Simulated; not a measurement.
# Cu2C4Ca4Br4, PBE: a self-consistent calculation at fixed positions

Program: an electronic-structure code (development build), plane waves with its own PAW datasets. The cell is a slab in vacuum. It was generated, and needn't be a real material.

## Input

Lengths are in Å, energies in eV and positions fractional. Keys for the starting density, mixing and convergence are left out.

```yaml
crystal:
  lattice:
    - [3.83257, 0.0, 0.0]
    - [0.113734, 3.897053, 0.0]
    - [0.0, 0.0, 28.283936]
  atoms:
    - { symbol: Cu, position: [0.29834, 0.196746, 0.161989] }
    - { symbol: Cu, position: [0.920308, 0.68021, 0.459814] }
    - { symbol: C, position: [0.791283, 0.253015, 0.153593] }
    - { symbol: C, position: [0.410299, 0.663366, 0.46695] }
    - { symbol: C, position: [0.255004, 0.710662, 0.153586] }
    - { symbol: C, position: [0.922343, 0.21407, 0.451068] }
    - { symbol: Ca, position: [0.84356, 0.668276, 0.211906] }
    - { symbol: Ca, position: [0.441898, 0.152624, 0.515427] }
    - { symbol: Ca, position: [0.752972, 0.721208, 0.098559] }
    - { symbol: Ca, position: [0.400076, 0.162909, 0.407607] }
    - { symbol: Br, position: [0.248924, 0.248758, 0.050628] }
    - { symbol: Br, position: [0.902385, 0.675722, 0.354116] }
    - { symbol: Br, position: [0.308638, 0.210796, 0.263276] }
    - { symbol: Br, position: [0.892461, 0.637596, 0.562735] }
kpoints:
  mp_grid: { grid: [5, 5, 1], shift: [0.0, 0.0, 0.0] }
magnetization:
  spin_polarized: false
scf:
  occupations: { method: fermi_dirac }
  lower_state_search: "off"
hamiltonian:
  pseudopotentials: { kind: paw }
  xc: pbe
basis:
  ecutwfc: 420
```

## Result

- Free energy: -32654.1370 eV per cell, -2332.4384 eV per atom (its zero depends on the PAW datasets)
- Energy extrapolated to zero smearing: -32653.9586 eV per cell
- Valence electrons: 122
- k-points at the start of the run: 13
- Spin: not polarised

Electrons near each atom are the smooth valence density's integral over a sphere (radii in Å: Cu 1.40, C 1.06, Ca 1.40, Br 1.40). The spheres may overlap, only waves up to 11 Å⁻¹ are summed, and the values aren't ionic charges.

| Atom | Electrons |
|---|---|
| Cu 1 | 19.37 |
| Cu 2 | 19.48 |
| C 3 | 3.62 |
| C 4 | 3.66 |
| C 5 | 3.61 |
| C 6 | 3.69 |
| Ca 7 | 8.68 |
| Ca 8 | 8.67 |
| Ca 9 | 8.63 |
| Ca 10 | 8.74 |
| Br 11 | 6.12 |
| Br 12 | 6.09 |
| Br 13 | 6.10 |
| Br 14 | 6.12 |

Long-wave Fourier components of the smooth valence density, as its integral over the cell times exp(-iG·r), in electrons:

| h k l | d, Å | Re | Im |
|---|---|---|---|
| 0 0 1 | 28.284 | -23.9 | -61.2 |
| 0 0 2 | 14.142 | 21.7 | -18.8 |
| 0 0 3 | 9.428 | -51.5 | -25.2 |
| 0 0 4 | 7.071 | -0.56 | 28.7 |
| 0 0 5 | 5.657 | 0.65 | -1.43 |
| 0 0 6 | 4.714 | 9.32 | 9.88 |
| 0 0 7 | 4.041 | 9.30 | -19.2 |
| 0 1 0 | 3.897 | -3.90 | -1.16 |
| 0 1 1 | 3.861 | -1.59 | -13.5 |
| 0 1 -1 | 3.861 | 11.0 | -13.1 |
| 1 0 0 | 3.831 | 7.22 | -4.88 |
| 1 0 1 | 3.796 | -16.4 | -11.7 |
| 1 0 -1 | 3.796 | -0.90 | -8.54 |
| 0 1 2 | 3.757 | -13.1 | 8.39 |

This state isn't known to be the ground state.
